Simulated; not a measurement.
# NiPt2Se4, PBE: a self-consistent calculation at fixed positions

Program: an electronic-structure code (development build), plane waves with its own PAW datasets. The cell is a known structure type with other elements put in, then strained and with its atoms displaced. It was generated, and needn't be a real material.

## Input

Lengths are in Å, energies in eV and positions fractional. Keys for the starting density, mixing and convergence are left out.

```yaml
crystal:
  lattice:
    - [0.036216, 3.688263, 0.096265]
    - [6.176533, 0.062348, 0.098968]
    - [-2.947153, 1.672135, -5.293461]
  atoms:
    - { symbol: Ni, position: [0.041323, 0.015224, 0.999865] }
    - { symbol: Pt, position: [0.266458, 0.70242, 0.483075] }
    - { symbol: Pt, position: [0.751328, 0.253637, 0.530042] }
    - { symbol: Se, position: [0.364733, 0.972335, 0.264632] }
    - { symbol: Se, position: [0.653437, 0.002882, 0.742918] }
    - { symbol: Se, position: [0.865589, 0.473514, 0.265162] }
    - { symbol: Se, position: [0.109398, 0.559011, 0.775714] }
kpoints:
  mp_grid: { grid: [5, 4, 4], shift: [0.0, 0.0, 0.5] }
magnetization:
  spin_polarized: false
scf:
  occupations: { method: fermi_dirac }
  lower_state_search: "off"
hamiltonian:
  pseudopotentials: { kind: paw }
  xc: pbe
basis:
  ecutwfc: 420
```

## Result

- Free energy: -52762.2637 eV per cell, -7537.4662 eV per atom (its zero depends on the PAW datasets)
- Energy extrapolated to zero smearing: -52762.2142 eV per cell
- Valence electrons: 118
- k-points at the start of the run: 40
- Spin: not polarised

Electrons near each atom are the smooth valence density's integral over a sphere (radii in Å: Ni 1.38, Pt 1.40, Se 1.40). The spheres may overlap, only waves up to 11 Å⁻¹ are summed, and the values aren't ionic charges.

| Atom | Electrons |
|---|---|
| Ni 1 | 17.91 |
| Pt 2 | 17.51 |
| Pt 3 | 17.24 |
| Se 4 | 15.22 |
| Se 5 | 15.32 |
| Se 6 | 15.51 |
| Se 7 | 15.29 |

Long-wave Fourier components of the smooth valence density, as its integral over the cell times exp(-iG·r), in electrons:

| h k l | d, Å | Re | Im |
|---|---|---|---|
| 0 1 0 | 5.352 | 12.3 | 2.62 |
| 0 1 -1 | 5.315 | 18.5 | -1.75 |
| 0 0 1 | 5.288 | -14.5 | 1.17 |
| 1 0 0 | 3.537 | 15.4 | -1.52 |
| 1 0 1 | 3.423 | 10.9 | -2.89 |
| 1 1 0 | 3.193 | 12.2 | -3.00 |
| 1 -1 1 | 3.135 | 9.44 | -5.70 |
| 0 2 -1 | 3.088 | 18.1 | 3.99 |
| 0 1 1 | 3.072 | 14.7 | 0.89 |
| 0 1 -2 | 3.051 | 16.6 | -0.06 |
| 1 1 -1 | 2.785 | 27.7 | -4.47 |
| 1 -1 0 | 2.757 | -37.9 | 0.32 |
| 1 1 1 | 2.685 | -40.2 | -2.54 |
| 0 2 0 | 2.676 | 31.4 | -7.91 |

This state isn't known to be the ground state.
